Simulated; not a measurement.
# Rh4Si4Dy2, a composed functional: a self-consistent calculation at fixed positions

Program: an electronic-structure code (development build), plane waves with its own PAW datasets. The cell is strained, with displaced atoms. It was generated, and needn't be a real material.

## Input

Lengths are in Å, energies in eV and positions fractional. Keys for the starting density, mixing and convergence are left out.

```yaml
crystal:
  lattice:
    - [0.00679, 7.775205, 0.04467]
    - [3.921504, 0.003395, 0.028161]
    - [1.927679, 1.917922, -4.827114]
  atoms:
    - { symbol: Rh, position: [0.363133, 0.199982, 0.528641] }
    - { symbol: Rh, position: [0.874002, 0.236405, 0.508602] }
    - { symbol: Rh, position: [0.136349, 0.74326, 0.511126] }
    - { symbol: Rh, position: [0.654852, 0.737783, 0.494394] }
    - { symbol: Si, position: [0.192709, 0.394262, 0.259254] }
    - { symbol: Si, position: [0.693631, 0.379661, 0.243095] }
    - { symbol: Si, position: [0.308368, 0.620465, 0.755356] }
    - { symbol: Si, position: [0.819518, 0.634281, 0.755456] }
    - { symbol: Dy, position: [0.006561, 0.975813, 0.018249] }
    - { symbol: Dy, position: [0.503402, 0.032775, 0.992789] }
kpoints:
  mp_grid: { grid: [3, 5, 4], shift: [0.5, 0.5, 0.0] }
magnetization:
  spin_polarized: false
scf:
  occupations: { method: fermi_dirac }
  lower_state_search: "off"
hamiltonian:
  pseudopotentials: { kind: paw }
  xc:
    exchange: { pbe: { weight: 1.0, kappa: 0.522, mu: 0.1502 } }
    correlation: pbesol
basis:
  ecutwfc: 420
```

## Result

- Free energy: -48975.2361 eV per cell, -4897.5236 eV per atom (its zero depends on the PAW datasets)
- Energy extrapolated to zero smearing: -48974.4730 eV per cell
- Valence electrons: 124
- k-points at the start of the run: 31
- Spin: not polarised

Electrons near each atom are the smooth valence density's integral over a sphere (radii in Å: Rh 1.40, Si 1.40, Dy 1.40). The spheres may overlap, only waves up to 11 Å⁻¹ are summed, and the values aren't ionic charges.

| Atom | Electrons |
|---|---|
| Rh 1 | 16.91 |
| Rh 2 | 16.92 |
| Rh 3 | 17.00 |
| Rh 4 | 16.88 |
| Si 5 | 4.29 |
| Si 6 | 4.17 |
| Si 7 | 4.50 |
| Si 8 | 4.45 |
| Dy 9 | 18.07 |
| Dy 10 | 18.03 |

Long-wave Fourier components of the smooth valence density, as its integral over the cell times exp(-iG·r), in electrons:

| h k l | d, Å | Re | Im |
|---|---|---|---|
| 1 0 0 | 7.246 | 2.45 | -0.06 |
| 1 0 1 | 4.945 | 0.22 | -3.28 |
| 0 0 1 | 4.852 | -23.4 | 2.66 |
| 0 1 0 | 3.654 | 26.7 | 0.08 |
| 2 0 0 | 3.623 | 15.3 | -0.73 |
| 0 1 1 | 3.618 | 22.7 | -1.50 |
| 2 0 1 | 3.595 | 29.4 | -3.43 |
| 1 0 -1 | 3.489 | -4.07 | 1.74 |
| 1 -1 0 | 3.448 | -0.69 | -7.80 |
| 1 1 1 | 3.437 | 1.34 | 4.08 |
| 1 1 0 | 3.104 | -2.07 | 2.52 |
| 1 -1 -1 | 3.068 | -1.33 | -0.53 |
| 2 1 1 | 2.763 | -12.1 | -2.29 |
| 2 -1 0 | 2.759 | -11.8 | 7.81 |

This state isn't known to be the ground state.
